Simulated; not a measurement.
# Zn16O16, r2SCAN +U: a self-consistent calculation at fixed positions

Program: an electronic-structure code (development build), plane waves with its own PAW datasets. The cell is a crystal's, with a point defect. It was generated, and needn't be a real material.

## Input

Lengths are in Å, energies in eV and positions fractional. Keys for the starting density, mixing and convergence are left out.

```yaml
crystal:
  lattice:
    - [6.4643306, 0.0, 0.0]
    - [-3.2321653, 5.59827452, 0.0]
    - [0.0, 0.0, 10.43989392]
  atoms:
    - { symbol: Zn, position: [0.166666667, 0.833333333, 0.0] }
    - { symbol: Zn, position: [0.166666667, 0.833333333, 0.5] }
    - { symbol: Zn, position: [0.18394421, 0.341972105, 0.003135874] }
    - { symbol: Zn, position: [0.166666667, 0.333333333, 0.5] }
    - { symbol: Zn, position: [0.658027895, 0.81605579, 0.003135874] }
    - { symbol: Zn, position: [0.666666667, 0.833333333, 0.5] }
    - { symbol: Zn, position: [0.658027895, 0.341972105, 0.003135874] }
    - { symbol: Zn, position: [0.666666667, 0.333333333, 0.5] }
    - { symbol: Zn, position: [0.333333333, 0.666666667, 0.25] }
    - { symbol: Zn, position: [0.333333333, 0.666666667, 0.75] }
    - { symbol: Zn, position: [0.333333333, 0.166666667, 0.25] }
    - { symbol: Zn, position: [0.333333333, 0.166666667, 0.75] }
    - { symbol: Zn, position: [0.833333333, 0.666666667, 0.25] }
    - { symbol: Zn, position: [0.833333333, 0.666666667, 0.75] }
    - { symbol: Zn, position: [0.833333333, 0.166666667, 0.25] }
    - { symbol: Zn, position: [0.833333333, 0.166666667, 0.740218803] }
    - { symbol: O, position: [0.166666667, 0.833333333, 0.1895] }
    - { symbol: O, position: [0.166666667, 0.833333333, 0.6895] }
    - { symbol: O, position: [0.166666667, 0.333333333, 0.1895] }
    - { symbol: O, position: [0.166666667, 0.333333333, 0.6895] }
    - { symbol: O, position: [0.666666667, 0.833333333, 0.1895] }
    - { symbol: O, position: [0.666666667, 0.833333333, 0.6895] }
    - { symbol: O, position: [0.666666667, 0.333333333, 0.1895] }
    - { symbol: O, position: [0.666666667, 0.333333333, 0.6895] }
    - { symbol: O, position: [0.333333333, 0.666666667, 0.4395] }
    - { symbol: O, position: [0.333333333, 0.666666667, 0.9395] }
    - { symbol: O, position: [0.333333333, 0.166666667, 0.4395] }
    - { symbol: O, position: [0.333333333, 0.166666667, 0.9395] }
    - { symbol: O, position: [0.833333333, 0.666666667, 0.4395] }
    - { symbol: O, position: [0.833333333, 0.666666667, 0.9395] }
    - { symbol: O, position: [0.833333333, 0.166666667, 0.4395] }
    - { symbol: O, position: [0.833333333, 0.166666667, 0.9395], spin: 1.0 }
kpoints:
  mp_grid: { grid: [3, 3, 2], shift: [0.0, 0.0, 0.0] }
magnetization:
  spin_polarized: true
scf:
  occupations: { method: fermi_dirac }
hamiltonian:
  pseudopotentials: { kind: paw }
  xc: r2scan
  hubbard:
    projectors: all-electron-ortho-atomic
    sites: [{ species: O, l: p, u_eff: 6.38 }]
basis:
  ecutwfc: 500
total_charge: 1
```

## Result

- Free energy: -62299.4899 eV per cell, -1946.8591 eV per atom (its zero depends on the PAW datasets)
- Energy extrapolated to zero smearing: -62299.4858 eV per cell
- Valence electrons: 287
- k-points at the start of the run: 6
- Spin: collinear

Electrons near each atom are the smooth valence density's integral over a sphere (radii in Å: Zn 1.40, O 0.95). The spheres may overlap, only waves up to 11 Å⁻¹ are summed, and the values aren't ionic charges. The spin moments are the program's own, from other spheres that don't overlap.

| Atom | Electrons | Spin moment, μB |
|---|---|---|
| Zn 1 | 11.77 | 0.00 |
| Zn 2 | 11.79 | 0.00 |
| Zn 3 | 11.79 | 0.02 |
| Zn 4 | 11.78 | 0.00 |
| Zn 5 | 11.79 | 0.02 |
| Zn 6 | 11.78 | 0.00 |
| Zn 7 | 11.79 | 0.02 |
| Zn 8 | 11.78 | 0.00 |
| Zn 9 | 11.79 | 0.00 |
| Zn 10 | 11.78 | 0.00 |
| Zn 11 | 11.79 | 0.00 |
| Zn 12 | 11.78 | 0.00 |
| Zn 13 | 11.79 | 0.00 |
| Zn 14 | 11.78 | 0.00 |
| Zn 15 | 11.78 | 0.00 |
| Zn 16 | 11.74 | 0.05 |
| O 17 | 5.83 | 0.00 |
| O 18 | 5.83 | 0.00 |
| O 19 | 5.83 | 0.01 |
| O 20 | 5.83 | 0.02 |
| O 21 | 5.83 | 0.01 |
| O 22 | 5.83 | 0.02 |
| O 23 | 5.83 | 0.01 |
| O 24 | 5.83 | 0.02 |
| O 25 | 5.83 | 0.00 |
| O 26 | 5.84 | 0.00 |
| O 27 | 5.83 | 0.00 |
| O 28 | 5.84 | 0.00 |
| O 29 | 5.83 | 0.00 |
| O 30 | 5.84 | 0.00 |
| O 31 | 5.83 | 0.00 |
| O 32 | 5.57 | 0.71 |

Long-wave Fourier components of the smooth valence density, as its integral over the cell times exp(-iG·r), in electrons:

| h k l | d, Å | Re | Im |
|---|---|---|---|
| 0 0 1 | 10.440 | -0.92 | -0.80 |
| 0 1 0 | 5.598 | -2.08 | 1.39 |
| 1 0 0 | 5.598 | -2.08 | -1.39 |
| 1 -1 0 | 5.598 | 2.08 | -1.39 |
| 0 0 2 | 5.220 | -0.09 | -2.58 |
| 0 1 1 | 4.934 | -2.60 | 1.88 |
| 0 1 -1 | 4.934 | -2.05 | 1.74 |
| 1 0 1 | 4.934 | -2.05 | -1.74 |
| 1 0 -1 | 4.934 | -2.60 | -1.88 |
| 1 -1 1 | 4.934 | 2.60 | -1.88 |
| 1 -1 -1 | 4.934 | 2.05 | -1.74 |
| 0 1 2 | 3.818 | -3.16 | 0.63 |
| 0 1 -2 | 3.818 | -0.42 | 1.45 |
| 1 0 2 | 3.818 | -0.42 | -1.45 |

This state isn't known to be the ground state.
